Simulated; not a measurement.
# Re2Ni2O12Sr4C, a composed functional: a self-consistent calculation at fixed positions

Program: an electronic-structure code (development build), plane waves with its own PAW datasets. The cell is a crystal's, with a point defect. It was generated, and needn't be a real material.

## Input

Lengths are in Å, energies in eV and positions fractional. Keys for the starting density, mixing and convergence are left out.

```yaml
crystal:
  lattice:
    - [-2.81415, 8.217456, 4.059573]
    - [5.560748, -0.012331, -0.021401]
    - [2.789488, 2.716476, -4.029202]
  atoms:
    - { symbol: Re, position: [0.255431, 0.509719, 0.24182] }
    - { symbol: Re, position: [0.751889, 0.501413, 0.750385] }
    - { symbol: Ni, position: [0.002847, 0.998223, 0.001815] }
    - { symbol: Ni, position: [0.499566, 0.005635, 0.490689] }
    - { symbol: O, position: [0.115965, 0.281189, 0.110411] }
    - { symbol: O, position: [0.617526, 0.290046, 0.61479] }
    - { symbol: O, position: [0.139935, 0.780247, 0.132478] }
    - { symbol: O, position: [0.640314, 0.774466, 0.644472] }
    - { symbol: O, position: [0.387714, 0.714387, 0.386772] }
    - { symbol: O, position: [0.886032, 0.713551, 0.888661] }
    - { symbol: O, position: [0.355681, 0.229268, 0.357209] }
    - { symbol: O, position: [0.855138, 0.2266, 0.854757] }
    - { symbol: O, position: [0.131007, 0.254726, 0.624003] }
    - { symbol: O, position: [0.629041, 0.258762, 0.110658] }
    - { symbol: O, position: [0.376499, 0.74529, 0.891982] }
    - { symbol: O, position: [0.873058, 0.739083, 0.385941] }
    - { symbol: Sr, position: [0.371495, 0.24502, 0.876875] }
    - { symbol: Sr, position: [0.875843, 0.241203, 0.381502] }
    - { symbol: Sr, position: [0.127242, 0.753081, 0.6217] }
    - { symbol: Sr, position: [0.629009, 0.747111, 0.127656] }
    - { symbol: C, position: [0.00847, 0.279935, 0.69924] }
kpoints:
  mp_grid: { grid: [2, 4, 4], shift: [0.5, 0.0, 0.0] }
magnetization:
  spin_polarized: false
scf:
  occupations: { method: fermi_dirac }
  lower_state_search: "off"
hamiltonian:
  pseudopotentials: { kind: paw }
  xc: { exchange: rpw86, correlation: lda }
total_charge: 1
basis:
  ecutwfc: 420
```

## Result

- Free energy: -55600.7305 eV per cell, -2647.6538 eV per atom (its zero depends on the PAW datasets)
- Energy extrapolated to zero smearing: -55600.5221 eV per cell
- Valence electrons: 181
- k-points at the start of the run: 16
- Spin: not polarised

Electrons near each atom are the smooth valence density's integral over a sphere (radii in Å: Re 1.40, Ni 1.38, O 0.95, Sr 1.40, C 1.06). The spheres may overlap, only waves up to 11 Å⁻¹ are summed, and the values aren't ionic charges.

| Atom | Electrons |
|---|---|
| Re 1 | 14.49 |
| Re 2 | 14.57 |
| Ni 3 | 18.78 |
| Ni 4 | 17.79 |
| O 5 | 5.77 |
| O 6 | 5.78 |
| O 7 | 5.77 |
| O 8 | 5.75 |
| O 9 | 5.78 |
| O 10 | 5.79 |
| O 11 | 5.78 |
| O 12 | 5.85 |
| O 13 | 6.02 |
| O 14 | 5.75 |
| O 15 | 5.76 |
| O 16 | 5.75 |
| Sr 17 | 8.02 |
| Sr 18 | 8.17 |
| Sr 19 | 8.12 |
| Sr 20 | 8.03 |
| C 21 | 4.93 |

Long-wave Fourier components of the smooth valence density, as its integral over the cell times exp(-iG·r), in electrons:

| h k l | d, Å | Re | Im |
|---|---|---|---|
| 1 0 0 | 9.069 | 3.46 | -0.45 |
| 0 0 1 | 4.808 | 0.14 | 2.25 |
| 0 1 1 | 4.735 | 3.80 | 0.06 |
| 1 -1 0 | 4.733 | 0.14 | 1.54 |
| 1 -1 -1 | 4.592 | 10.4 | -0.73 |
| 0 1 0 | 4.559 | 6.79 | -2.49 |
| 2 0 0 | 4.534 | 9.07 | 0.05 |
| 1 0 1 | 4.511 | 5.89 | 3.04 |
| 1 0 -1 | 4.026 | 45.5 | -5.16 |
| 2 -1 0 | 3.907 | 44.6 | 1.26 |
| 1 1 1 | 3.890 | 47.6 | -0.59 |
| 2 -1 -1 | 3.662 | 3.65 | -0.80 |
| 1 1 0 | 3.630 | 0.26 | -2.95 |
| 2 0 1 | 3.550 | -0.27 | 0.09 |

This state isn't known to be the ground state.
